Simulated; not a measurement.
# Hf4Bi7, a composed functional: a self-consistent calculation at fixed positions

Program: an electronic-structure code (development build), plane waves with its own PAW datasets. The cell is a crystal's, with a point defect. It was generated, and needn't be a real material.

## Input

Lengths are in Å, energies in eV and positions fractional. Keys for the starting density, mixing and convergence are left out.

```yaml
crystal:
  lattice:
    - [4.557955, 0.023091, -0.013599]
    - [2.237022, -8.424599, -0.084812]
    - [0.026711, -0.084328, -9.282905]
  atoms:
    - { symbol: Hf, position: [0.113238, 0.804489, 0.38941] }
    - { symbol: Hf, position: [0.049402, 0.7895, 0.899436] }
    - { symbol: Hf, position: [0.924933, 0.178516, 0.125832] }
    - { symbol: Hf, position: [0.906682, 0.158899, 0.614719] }
    - { symbol: Bi, position: [0.40668, 0.159045, 0.879813] }
    - { symbol: Bi, position: [0.514028, 0.853403, 0.126841] }
    - { symbol: Bi, position: [0.533854, 0.859394, 0.620286] }
    - { symbol: Bi, position: [0.767812, 0.484393, 0.373467] }
    - { symbol: Bi, position: [0.745119, 0.4656, 0.881379] }
    - { symbol: Bi, position: [0.26444, 0.463407, 0.131793] }
    - { symbol: Bi, position: [0.281911, 0.506445, 0.596437] }
kpoints:
  mp_grid: { grid: [4, 2, 2], shift: [0.5, 0.5, 0.0] }
magnetization:
  spin_polarized: true
scf:
  occupations: { method: fermi_dirac }
hamiltonian:
  pseudopotentials: { kind: paw }
  xc:
    exchange: { pbe: { weight: 1.0, kappa: 0.842, mu: 0.2687 } }
    correlation: { pbesol: 1.0 }
basis:
  ecutwfc: 420
```

## Result

- Free energy: -150703.3502 eV per cell, -13700.3046 eV per atom (its zero depends on the PAW datasets)
- Energy extrapolated to zero smearing: -150703.1954 eV per cell
- Valence electrons: 209
- k-points at the start of the run: 8
- Spin: collinear, with every site's spin moment under 0.01 μB

Electrons near each atom are the smooth valence density's integral over a sphere (radii in Å: Hf 1.40, Bi 1.40). The spheres may overlap, only waves up to 11 Å⁻¹ are summed, and the values aren't ionic charges.

| Atom | Electrons |
|---|---|
| Hf 1 | 23.68 |
| Hf 2 | 23.62 |
| Hf 3 | 23.66 |
| Hf 4 | 23.58 |
| Bi 5 | 12.84 |
| Bi 6 | 12.89 |
| Bi 7 | 12.87 |
| Bi 8 | 12.88 |
| Bi 9 | 12.83 |
| Bi 10 | 12.87 |
| Bi 11 | 12.86 |

Long-wave Fourier components of the smooth valence density, as its integral over the cell times exp(-iG·r), in electrons:

| h k l | d, Å | Re | Im |
|---|---|---|---|
| 0 0 1 | 9.282 | 7.90 | 3.78 |
| 0 1 0 | 8.435 | 8.50 | 7.26 |
| 0 1 1 | 6.300 | 7.56 | -3.35 |
| 0 1 -1 | 6.186 | -2.54 | -16.7 |
| 0 0 2 | 4.641 | 17.7 | -11.6 |
| 1 0 0 | 4.411 | 39.4 | -1.58 |
| 1 1 0 | 4.389 | 43.1 | -3.53 |
| 0 2 0 | 4.217 | -24.8 | 9.17 |
| 0 1 2 | 4.098 | -45.4 | -8.71 |
| 0 1 -2 | 4.035 | 47.9 | 23.4 |
| 1 0 1 | 3.986 | -6.29 | -6.99 |
| 1 1 1 | 3.984 | -23.9 | -2.44 |
| 1 0 -1 | 3.983 | 1.96 | 6.93 |
| 1 1 -1 | 3.951 | -4.47 | 11.3 |

This state isn't known to be the ground state.
